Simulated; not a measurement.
# O4Li2Cu2, r2SCAN +U: a self-consistent calculation at fixed positions

Program: an electronic-structure code (development build), plane waves with its own PAW datasets. The cell is a known structure type with other elements put in, at an estimated volume. It was generated, and needn't be a real material.

## Input

Lengths are in Å, energies in eV and positions fractional. Keys for the starting density, mixing and convergence are left out.

```yaml
crystal:
  lattice:
    - [-0.52683227, 3.96684303, -4.91485395]
    - [2.60295229, -1.32228134, 0.0]
    - [0.52683227, 1.32228035, 4.91485395]
  atoms:
    - { symbol: O, position: [0.2415, 0.761, 0.0365], spin: 0.0 }
    - { symbol: O, position: [0.7415, 0.761, 0.5365], spin: 0.0 }
    - { symbol: O, position: [0.2585, 0.239, 0.4635], spin: 0.0 }
    - { symbol: O, position: [0.7585, 0.239, 0.9635], spin: 0.0 }
    - { symbol: Li, position: [0.0, 0.5, 0.5], spin: 0.0 }
    - { symbol: Li, position: [0.5, 0.5, 0.0], spin: 0.0 }
    - { symbol: Cu, position: [0.0, 0.0, 0.0], spin: 1.0 }
    - { symbol: Cu, position: [0.5, 0.0, 0.5], spin: 1.0 }
kpoints:
  mp_grid: { grid: [4, 7, 5], shift: [0.0, 0.5, 0.5] }
magnetization:
  spin_polarized: true
scf:
  occupations: { method: gaussian, width: 0.1043 }
hamiltonian:
  pseudopotentials: { kind: paw }
  xc: r2scan
  hubbard:
    projectors: all-electron-ortho-atomic
    sites: [{ species: Cu, l: d, u: 3.24, j: 0.51 }]
basis:
  ecutwfc: 500
```

## Result

- Free energy: -15943.6447 eV per cell, -1992.9556 eV per atom (its zero depends on the PAW datasets)
- Energy extrapolated to zero smearing: -15943.6399 eV per cell
- Valence electrons: 68
- k-points at the start of the run: 71
- Spin: collinear
- Total spin moment of the cell: about 3.7 μB

Electrons near each atom are the smooth valence density's integral over a sphere (radii in Å: O 0.95, Li 1.40, Cu 1.40). The spheres may overlap, only waves up to 11 Å⁻¹ are summed, and the values aren't ionic charges. The spin moments are the program's own, from other spheres that don't overlap.

| Atom | Electrons | Spin moment, μB |
|---|---|---|
| O 1 | 5.79 | 0.38 |
| O 2 | 5.79 | 0.38 |
| O 3 | 5.79 | 0.38 |
| O 4 | 5.79 | 0.38 |
| Li 5 | 3.10 | 0.01 |
| Li 6 | 3.10 | 0.01 |
| Cu 7 | 20.30 | 0.97 |
| Cu 8 | 20.30 | 0.97 |

Long-wave Fourier components of the smooth valence density, as its integral over the cell times exp(-iG·r), in electrons:

| h k l | d, Å | Re | Im |
|---|---|---|---|
| 1 0 -1 | 4.915 | 35.0 | 0.00 |
| 0 1 0 | 2.588 | 24.4 | 0.00 |
| 2 0 -2 | 2.457 | 16.2 | 0.00 |
| 1 -1 -1 | 2.398 | 14.7 | 0.00 |
| 2 -1 0 | 2.316 | 19.3 | 0.00 |
| 1 0 1 | 2.316 | 19.3 | 0.00 |
| 1 -1 1 | 2.265 | 13.8 | 0.00 |
| 2 0 0 | 2.265 | 13.8 | 0.00 |
| 1 1 -1 | 2.196 | 40.8 | 0.00 |
| 3 -1 -1 | 1.958 | 35.8 | 0.00 |
| 0 0 2 | 1.958 | 35.8 | 0.00 |
| 2 -1 -2 | 1.885 | 12.2 | 0.00 |
| 0 1 -2 | 1.870 | 14.4 | 0.00 |
| 3 0 -1 | 1.870 | 14.4 | 0.00 |

This state isn't known to be the ground state.
